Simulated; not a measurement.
# O2Pb2Br6, LDA: a self-consistent calculation at fixed positions

Program: an electronic-structure code (development build), plane waves with its own PAW datasets. The cell is a known structure type with other elements put in, at an estimated volume. It was generated, and needn't be a real material.

## Input

Lengths are in Å, energies in eV and positions fractional. Keys for the starting density, mixing and convergence are left out.

```yaml
crystal:
  lattice:
    - [0.0, 3.97907, 0.0]
    - [8.691559, -1.989535, 0.0]
    - [3.851916, 0.0, -8.787423]
  atoms:
    - { symbol: O, position: [0.731, 0.462, 0.579] }
    - { symbol: O, position: [0.269, 0.538, 0.421] }
    - { symbol: Pb, position: [0.196, 0.392, 0.6849] }
    - { symbol: Pb, position: [0.804, 0.608, 0.3151] }
    - { symbol: Br, position: [0.33, 0.66, 0.7505] }
    - { symbol: Br, position: [0.67, 0.34, 0.2495] }
    - { symbol: Br, position: [0.6169, 0.2338, 0.9341] }
    - { symbol: Br, position: [0.3831, 0.7662, 0.0659] }
    - { symbol: Br, position: [0.0479, 0.0958, 0.6497] }
    - { symbol: Br, position: [0.9521, 0.9042, 0.3503] }
kpoints:
  mp_grid: { grid: [5, 3, 2], shift: [0.5, 0.0, 0.5] }
magnetization:
  spin_polarized: false
scf:
  occupations: { method: methfessel_paxton, width: 0.1506 }
  lower_state_search: "off"
hamiltonian:
  pseudopotentials: { kind: paw }
  xc: lda
basis:
  ecutwfc: 420
```

## Result

- Free energy: -40474.3781 eV per cell, -4047.4378 eV per atom (its zero depends on the PAW datasets)
- Energy extrapolated to zero smearing: -40474.3701 eV per cell
- Valence electrons: 82
- k-points at the start of the run: 15
- Spin: not polarised

Electrons near each atom are the smooth valence density's integral over a sphere (radii in Å: O 0.95, Pb 1.40, Br 1.40). The spheres may overlap, only waves up to 11 Å⁻¹ are summed, and the values aren't ionic charges.

| Atom | Electrons |
|---|---|
| O 1 | 5.53 |
| O 2 | 5.53 |
| Pb 3 | 11.97 |
| Pb 4 | 11.97 |
| Br 5 | 5.88 |
| Br 6 | 5.88 |
| Br 7 | 5.88 |
| Br 8 | 5.88 |
| Br 9 | 5.86 |
| Br 10 | 5.86 |

Long-wave Fourier components of the smooth valence density, as its integral over the cell times exp(-iG·r), in electrons:

| h k l | d, Å | Re | Im |
|---|---|---|---|
| 0 0 1 | 8.787 | -16.2 | 0.00 |
| 0 1 0 | 7.960 | -25.8 | 0.00 |
| 0 1 1 | 7.613 | 28.3 | 0.00 |
| 0 1 -1 | 4.987 | -1.72 | 0.00 |
| 0 1 2 | 4.734 | -1.01 | 0.00 |
| 0 0 2 | 4.394 | -13.5 | 0.00 |
| 0 2 1 | 4.339 | -23.8 | 0.00 |
| 0 2 0 | 3.980 | 4.27 | 0.00 |
| 1 0 0 | 3.860 | 2.72 | 0.00 |
| 1 -1 0 | 3.860 | 2.72 | 0.00 |
| 0 2 2 | 3.807 | 10.2 | 0.00 |
| 1 0 1 | 3.668 | 6.18 | 0.00 |
| 1 -1 -1 | 3.668 | 6.18 | 0.00 |
| 1 0 -1 | 3.414 | -25.4 | 0.00 |

This state isn't known to be the ground state.
